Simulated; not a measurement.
# Ga2Ca2N2, PBEsol: a self-consistent calculation at fixed positions

Program: an electronic-structure code (development build), plane waves with its own PAW datasets. The cell is strained, with displaced atoms. It was generated, and needn't be a real material.

## Input

Lengths are in Å, energies in eV and positions fractional. Keys for the starting density, mixing and convergence are left out.

```yaml
crystal:
  lattice:
    - [3.58222, 0.019013, 0.049106]
    - [0.019013, 3.63017, 0.076283]
    - [0.103961, 0.161499, 7.622217]
  atoms:
    - { symbol: Ga, position: [0.043378, 0.452069, 0.108024] }
    - { symbol: Ga, position: [0.539253, 0.023328, 0.90342] }
    - { symbol: Ca, position: [0.068638, 0.45639, 0.661108] }
    - { symbol: Ca, position: [0.466598, 0.047444, 0.337057] }
    - { symbol: "N", position: [0.013659, 0.500358, 0.344804] }
    - { symbol: "N", position: [0.50101, 0.008357, 0.681407] }
kpoints:
  mp_grid: { grid: [5, 5, 3], shift: [0.0, 0.5, 0.5] }
magnetization:
  spin_polarized: false
scf:
  occupations: { method: fermi_dirac }
  lower_state_search: "off"
hamiltonian:
  pseudopotentials: { kind: paw }
  xc: pbesol
basis:
  ecutwfc: 420
```

## Result

- Free energy: -11834.3873 eV per cell, -1972.3979 eV per atom (its zero depends on the PAW datasets)
- Energy extrapolated to zero smearing: -11834.3657 eV per cell
- Valence electrons: 56
- k-points at the start of the run: 38
- Spin: not polarised

Electrons near each atom are the smooth valence density's integral over a sphere (radii in Å: Ga 1.40, Ca 1.40, N 1.02). The spheres may overlap, only waves up to 11 Å⁻¹ are summed, and the values aren't ionic charges.

| Atom | Electrons |
|---|---|
| Ga 1 | 12.35 |
| Ga 2 | 12.60 |
| Ca 3 | 8.65 |
| Ca 4 | 8.64 |
| N 5 | 4.82 |
| N 6 | 4.92 |

Long-wave Fourier components of the smooth valence density, as its integral over the cell times exp(-iG·r), in electrons:

| h k l | d, Å | Re | Im |
|---|---|---|---|
| 0 0 1 | 7.615 | 5.33 | -0.37 |
| 0 0 2 | 3.808 | -4.38 | 0.19 |
| 0 1 0 | 3.628 | 0.29 | -8.30 |
| 1 0 0 | 3.581 | -0.53 | -4.62 |
| 0 1 1 | 3.330 | 0.37 | 6.18 |
| 1 0 1 | 3.275 | -2.94 | -5.63 |
| 0 1 -1 | 3.223 | 2.18 | -9.01 |
| 1 0 -1 | 3.207 | 1.30 | 9.66 |
| 0 1 2 | 2.683 | -1.11 | 19.6 |
| 1 0 2 | 2.644 | -4.81 | -17.0 |
| 1 0 -2 | 2.574 | 4.73 | 20.2 |
| 0 1 -2 | 2.573 | 1.57 | -18.3 |
| 1 1 0 | 2.561 | -31.5 | 4.57 |
| 0 0 3 | 2.538 | 10.0 | -0.74 |

This state isn't known to be the ground state.
